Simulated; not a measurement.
# ReZnSr2O6, PBEsol +U: a self-consistent calculation at fixed positions

Program: an electronic-structure code (development build), plane waves with its own PAW datasets. The cell is a known structure type with other elements put in, at an estimated volume. It was generated, and needn't be a real material.

## Input

Lengths are in Å, energies in eV and positions fractional. Keys for the starting density, mixing and convergence are left out.

```yaml
crystal:
  lattice:
    - [0.0, 4.0614866, 4.0614866]
    - [4.0614866, 0.0, 4.0614866]
    - [4.0614866, 4.0614866, 0.0]
  atoms:
    - { symbol: Re, position: [0.0, 0.0, 0.0], spin: 2.0 }
    - { symbol: Zn, position: [0.5, 0.5, 0.5] }
    - { symbol: Sr, position: [0.25, 0.25, 0.25] }
    - { symbol: Sr, position: [0.75, 0.75, 0.75] }
    - { symbol: O, position: [0.760988181, 0.239011819, 0.239011819] }
    - { symbol: O, position: [0.239011819, 0.760988181, 0.760988181] }
    - { symbol: O, position: [0.239011819, 0.760988181, 0.239011819] }
    - { symbol: O, position: [0.760988181, 0.239011819, 0.760988181] }
    - { symbol: O, position: [0.239011819, 0.239011819, 0.760988181] }
    - { symbol: O, position: [0.760988181, 0.760988181, 0.239011819] }
kpoints:
  mp_grid: { grid: [4, 4, 4], shift: [0.0, 0.0, 0.0] }
magnetization:
  spin_polarized: true
scf:
  occupations: { method: fermi_dirac, width: 0.0436 }
hamiltonian:
  pseudopotentials: { kind: paw }
  xc: pbesol
  hubbard:
    sites: [{ species: Re, l: d, u_eff: 2.68 }]
    projectors: all-electron-ortho-atomic
basis:
  ecutwfc: 420
```

## Result

- Free energy: -24371.0903 eV per cell, -2437.1090 eV per atom (its zero depends on the PAW datasets)
- Energy extrapolated to zero smearing: -24371.0886 eV per cell
- Valence electrons: 83
- k-points at the start of the run: 36 (the crystal's symmetry wasn't imposed)
- Spin: collinear
- Total spin moment of the cell: about 1.0 μB

Electrons near each atom are the smooth valence density's integral over a sphere (radii in Å: Re 1.40, Zn 1.40, Sr 1.40, O 0.95). The spheres may overlap, only waves up to 11 Å⁻¹ are summed, and the values aren't ionic charges. The spin moments are the program's own, from other spheres that don't overlap.

| Atom | Electrons | Spin moment, μB |
|---|---|---|
| Re 1 | 14.51 | 0.48 |
| Zn 2 | 11.43 | 0.00 |
| Sr 3 | 7.98 | 0.01 |
| Sr 4 | 7.98 | 0.01 |
| O 5 | 5.68 | 0.01 |
| O 6 | 5.68 | 0.01 |
| O 7 | 5.68 | 0.01 |
| O 8 | 5.68 | 0.01 |
| O 9 | 5.68 | 0.01 |
| O 10 | 5.68 | 0.01 |

Eigenvalues of the Hubbard occupation matrices (spin up; spin down):

- Re 1 5d: 0.43 0.43 0.49 0.49 0.92; 0.36 0.40 0.40 0.42 0.42

Long-wave Fourier components of the smooth valence density, as its integral over the cell times exp(-iG·r), in electrons:

| h k l | d, Å | Re | Im |
|---|---|---|---|
| 0 0 1 | 4.690 | 3.34 | 0.00 |
| 0 1 0 | 4.690 | 3.33 | 0.00 |
| 1 0 0 | 4.690 | 3.34 | 0.00 |
| 1 1 1 | 4.690 | 3.34 | 0.00 |
| 0 1 1 | 4.061 | 17.9 | 0.00 |
| 1 0 1 | 4.061 | 17.9 | 0.00 |
| 1 1 0 | 4.061 | 17.9 | 0.00 |
| 0 1 -1 | 2.872 | 15.9 | 0.00 |
| 1 0 -1 | 2.872 | 16.0 | 0.00 |
| 1 1 2 | 2.872 | 16.0 | 0.00 |
| 1 2 1 | 2.872 | 15.9 | 0.00 |
| 1 -1 0 | 2.872 | 15.9 | 0.00 |
| 2 1 1 | 2.872 | 16.0 | 0.00 |
| 0 1 2 | 2.449 | -1.69 | 0.00 |

This state isn't known to be the ground state.
